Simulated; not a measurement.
# RhHo, a composed functional: a self-consistent calculation at fixed positions

Program: an electronic-structure code (development build), plane waves with its own PAW datasets. The cell matches entry 2310894 of the Crystallography Open Database, at 0.997 times its volume per atom.

## Input

Lengths are in Å, energies in eV and positions fractional. Keys for the starting density, mixing and convergence are left out.

```yaml
crystal:
  lattice:
    - [3.384817, 0.0, 0.0]
    - [0.0, 3.384817, 0.0]
    - [0.0, 0.0, 3.384817]
  atoms:
    - { symbol: Rh, position: [0.5, 0.5, 0.5] }
    - { symbol: Ho, position: [0.0, 0.0, 0.0] }
kpoints:
  mp_grid: { grid: [5, 5, 5], shift: [0.5, 0.5, 0.5] }
magnetization:
  spin_polarized: false
scf:
  occupations: { method: fermi_dirac }
  lower_state_search: "off"
hamiltonian:
  pseudopotentials: { kind: paw }
  xc: { exchange: { rpw86: 0.75, rpbe: 0.25 }, correlation: pbesol }
basis:
  ecutwfc: 420
```

## Result

- Free energy: -17830.1874 eV per cell, -8915.0937 eV per atom (its zero depends on the PAW datasets)
- Energy extrapolated to zero smearing: -17829.8608 eV per cell
- Valence electrons: 38
- k-points at the start of the run: 10
- Spin: not polarised

Electrons near each atom are the smooth valence density's integral over a sphere (radii in Å: Rh 1.40, Ho 1.40). The spheres may overlap, only waves up to 11 Å⁻¹ are summed, and the values aren't ionic charges.

| Atom | Electrons |
|---|---|
| Rh 1 | 16.25 |
| Ho 2 | 19.15 |

Long-wave Fourier components of the smooth valence density, as its integral over the cell times exp(-iG·r), in electrons:

| h k l | d, Å | Re | Im |
|---|---|---|---|
| 0 0 1 | 3.385 | 2.86 | 0.00 |
| 0 1 0 | 3.385 | 2.86 | 0.00 |
| 1 0 0 | 3.385 | 2.86 | 0.00 |
| 0 1 1 | 2.393 | 19.9 | 0.00 |
| 0 1 -1 | 2.393 | 19.9 | 0.00 |
| 1 0 1 | 2.393 | 19.9 | 0.00 |
| 1 0 -1 | 2.393 | 19.9 | 0.00 |
| 1 1 0 | 2.393 | 19.9 | 0.00 |
| 1 -1 0 | 2.393 | 19.9 | 0.00 |
| 1 1 1 | 1.954 | 2.74 | 0.00 |
| 1 1 -1 | 1.954 | 2.74 | 0.00 |
| 1 -1 1 | 1.954 | 2.74 | 0.00 |
| 1 -1 -1 | 1.954 | 2.74 | 0.00 |
| 0 0 2 | 1.692 | 12.4 | 0.00 |

This state isn't known to be the ground state.
